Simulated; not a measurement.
# F4Cu4O4H4, PBE: a self-consistent calculation at fixed positions

Program: an electronic-structure code (development build), plane waves with its own PAW datasets. The cell is strained, with displaced atoms. It was generated, and needn't be a real material.

## Input

Lengths are in Å, energies in eV and positions fractional. Keys for the starting density, mixing and convergence are left out.

```yaml
crystal:
  lattice:
    - [5.232381, 0.003403, 0.00531]
    - [0.004093, 6.246667, 0.005685]
    - [-1.94417, 0.0029, 4.580067]
  atoms:
    - { symbol: F, position: [0.373405, 0.390893, 0.714231] }
    - { symbol: F, position: [0.13223, 0.889308, 0.261266] }
    - { symbol: F, position: [0.622056, 0.613905, 0.253454] }
    - { symbol: F, position: [0.859542, 0.111169, 0.726239] }
    - { symbol: Cu, position: [0.272255, 0.115586, 0.994116] }
    - { symbol: Cu, position: [0.244027, 0.621437, 0.004028] }
    - { symbol: Cu, position: [0.737214, 0.881437, 0.015144] }
    - { symbol: Cu, position: [0.757535, 0.382273, 0.995403] }
    - { symbol: O, position: [0.148073, 0.363803, 0.190303] }
    - { symbol: O, position: [0.318535, 0.870438, 0.807821] }
    - { symbol: O, position: [0.83047, 0.634625, 0.819198] }
    - { symbol: O, position: [0.665016, 0.133584, 0.178069] }
    - { symbol: H, position: [0.215315, 0.373707, 0.391219] }
    - { symbol: H, position: [0.290653, 0.864697, 0.607048] }
    - { symbol: H, position: [0.790154, 0.63479, 0.618295] }
    - { symbol: H, position: [0.702038, 0.134533, 0.374424] }
kpoints:
  mp_grid: { grid: [4, 3, 4], shift: [0.5, 0.5, 0.5] }
magnetization:
  spin_polarized: false
scf:
  occupations: { method: fermi_dirac }
  lower_state_search: "off"
hamiltonian:
  pseudopotentials: { kind: paw }
  xc: pbe
basis:
  ecutwfc: 420
```

## Result

- Free energy: -32062.4575 eV per cell, -2003.9036 eV per atom (its zero depends on the PAW datasets)
- Energy extrapolated to zero smearing: -32062.3000 eV per cell
- Valence electrons: 132
- k-points at the start of the run: 24
- Spin: not polarised

Electrons near each atom are the smooth valence density's integral over a sphere (radii in Å: F 0.96, Cu 1.40, O 0.95, H 0.66). The spheres may overlap, only waves up to 11 Å⁻¹ are summed, and the values aren't ionic charges.

| Atom | Electrons |
|---|---|
| F 1 | 6.71 |
| F 2 | 6.71 |
| F 3 | 6.72 |
| F 4 | 6.69 |
| Cu 5 | 19.06 |
| Cu 6 | 19.02 |
| Cu 7 | 19.05 |
| Cu 8 | 19.19 |
| O 9 | 5.91 |
| O 10 | 5.91 |
| O 11 | 5.90 |
| O 12 | 5.96 |
| H 13 | 1.20 |
| H 14 | 1.10 |
| H 15 | 1.13 |
| H 16 | 1.20 |

Long-wave Fourier components of the smooth valence density, as its integral over the cell times exp(-iG·r), in electrons:

| h k l | d, Å | Re | Im |
|---|---|---|---|
| 0 1 0 | 6.247 | 0.60 | 0.56 |
| 1 0 0 | 4.819 | -2.16 | 0.28 |
| 0 0 1 | 4.582 | 69.6 | -1.05 |
| 1 0 -1 | 4.249 | -2.67 | 1.49 |
| 1 1 0 | 3.819 | 3.05 | -0.07 |
| 1 -1 0 | 3.812 | 0.89 | -0.94 |
| 0 1 1 | 3.698 | 2.99 | 0.82 |
| 0 1 -1 | 3.692 | -1.97 | 1.89 |
| 1 1 -1 | 3.513 | -5.84 | -2.21 |
| 1 -1 -1 | 3.513 | -9.26 | -1.25 |
| 0 2 0 | 3.123 | 6.62 | -0.05 |
| 1 0 1 | 2.817 | -0.65 | 0.89 |
| 1 2 0 | 2.623 | -24.2 | 1.82 |
| 1 -2 0 | 2.619 | 23.2 | -2.33 |

This state isn't known to be the ground state.
